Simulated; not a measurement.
# Ir4Yb4, r2SCAN +U: a self-consistent calculation at fixed positions

Program: an electronic-structure code (development build), plane waves with its own PAW datasets. The cell is disordered. It was generated, and needn't be a real material.

## Input

Lengths are in Å, energies in eV and positions fractional. Keys for the starting density, mixing and convergence are left out.

```yaml
crystal:
  lattice:
    - [4.484985, -0.486199, 0.301228]
    - [0.299675, 6.424179, -0.593004]
    - [-0.952314, -0.08896, 5.339674]
  atoms:
    - { symbol: Ir, position: [0.481709, 0.517649, 0.852861] }
    - { symbol: Ir, position: [0.413102, 0.167728, 0.534251] }
    - { symbol: Ir, position: [0.451931, 0.511557, 0.387838] }
    - { symbol: Ir, position: [0.235926, 0.765514, 0.142933] }
    - { symbol: Yb, position: [0.169334, 0.808809, 0.63188] }
    - { symbol: Yb, position: [0.941018, 0.376078, 0.621563] }
    - { symbol: Yb, position: [0.260335, 0.18723, 0.04435] }
    - { symbol: Yb, position: [0.726392, 0.907203, 0.968894] }
kpoints:
  mp_grid: { grid: [4, 3, 4], shift: [0.5, 0.5, 0.5] }
magnetization:
  spin_polarized: false
scf:
  occupations: { method: fermi_dirac }
hamiltonian:
  pseudopotentials: { kind: paw }
  xc: r2scan
  hubbard:
    projectors: all-electron-ortho-atomic
    sites:
      - { species: Ir, l: d, u_eff: 2.5 }
      - { species: Yb, l: f, u_eff: 3.85 }
basis:
  ecutwfc: 500
```

## Result

- Free energy: -103006.4074 eV per cell, -12875.8009 eV per atom (its zero depends on the PAW datasets)
- Energy extrapolated to zero smearing: -103006.3017 eV per cell
- Valence electrons: 164
- k-points at the start of the run: 24
- Spin: not polarised

Electrons near each atom are the smooth valence density's integral over a sphere (radii in Å: Ir 1.40, Yb 1.40). The spheres may overlap, only waves up to 11 Å⁻¹ are summed, and the values aren't ionic charges.

| Atom | Electrons |
|---|---|
| Ir 1 | 16.52 |
| Ir 2 | 16.40 |
| Ir 3 | 16.52 |
| Ir 4 | 16.43 |
| Yb 5 | 22.59 |
| Yb 6 | 22.57 |
| Yb 7 | 22.55 |
| Yb 8 | 22.53 |

Eigenvalues of the Hubbard occupation matrices (for one spin):

- Ir 1 5d: 0.72 0.80 0.82 0.86 0.88
- Ir 2 5d: 0.71 0.80 0.83 0.86 0.89
- Ir 3 5d: 0.70 0.78 0.82 0.86 0.89
- Ir 4 5d: 0.73 0.80 0.82 0.83 0.88
- Yb 5 4f: 0.96 0.98 0.98 0.99 0.99 0.99 0.99
- Yb 6 4f: 0.96 0.97 0.98 0.99 0.99 0.99 0.99
- Yb 7 4f: 0.97 0.98 0.98 0.99 0.99 0.99 0.99
- Yb 8 4f: 0.98 0.98 0.98 0.99 0.99 0.99 0.99

Long-wave Fourier components of the smooth valence density, as its integral over the cell times exp(-iG·r), in electrons:

| h k l | d, Å | Re | Im |
|---|---|---|---|
| 0 1 0 | 6.395 | -2.25 | 1.60 |
| 0 0 1 | 5.353 | 3.96 | 22.2 |
| 1 0 0 | 4.481 | -12.4 | -36.2 |
| 0 1 -1 | 4.378 | 24.0 | 15.3 |
| 0 1 1 | 3.877 | 25.0 | 4.87 |
| 1 -1 0 | 3.817 | 7.07 | -5.73 |
| 1 0 -1 | 3.650 | 0.31 | -6.32 |
| 1 1 0 | 3.539 | 5.50 | 1.73 |
| 1 0 1 | 3.256 | -19.4 | 18.8 |
| 0 2 0 | 3.197 | -12.5 | 21.3 |
| 1 1 -1 | 3.195 | -24.3 | 8.44 |
| 1 -1 -1 | 3.145 | 31.1 | 30.8 |
| 1 -1 1 | 3.071 | 32.9 | 7.20 |
| 0 2 -1 | 2.907 | 21.6 | -9.58 |

This state isn't known to be the ground state.
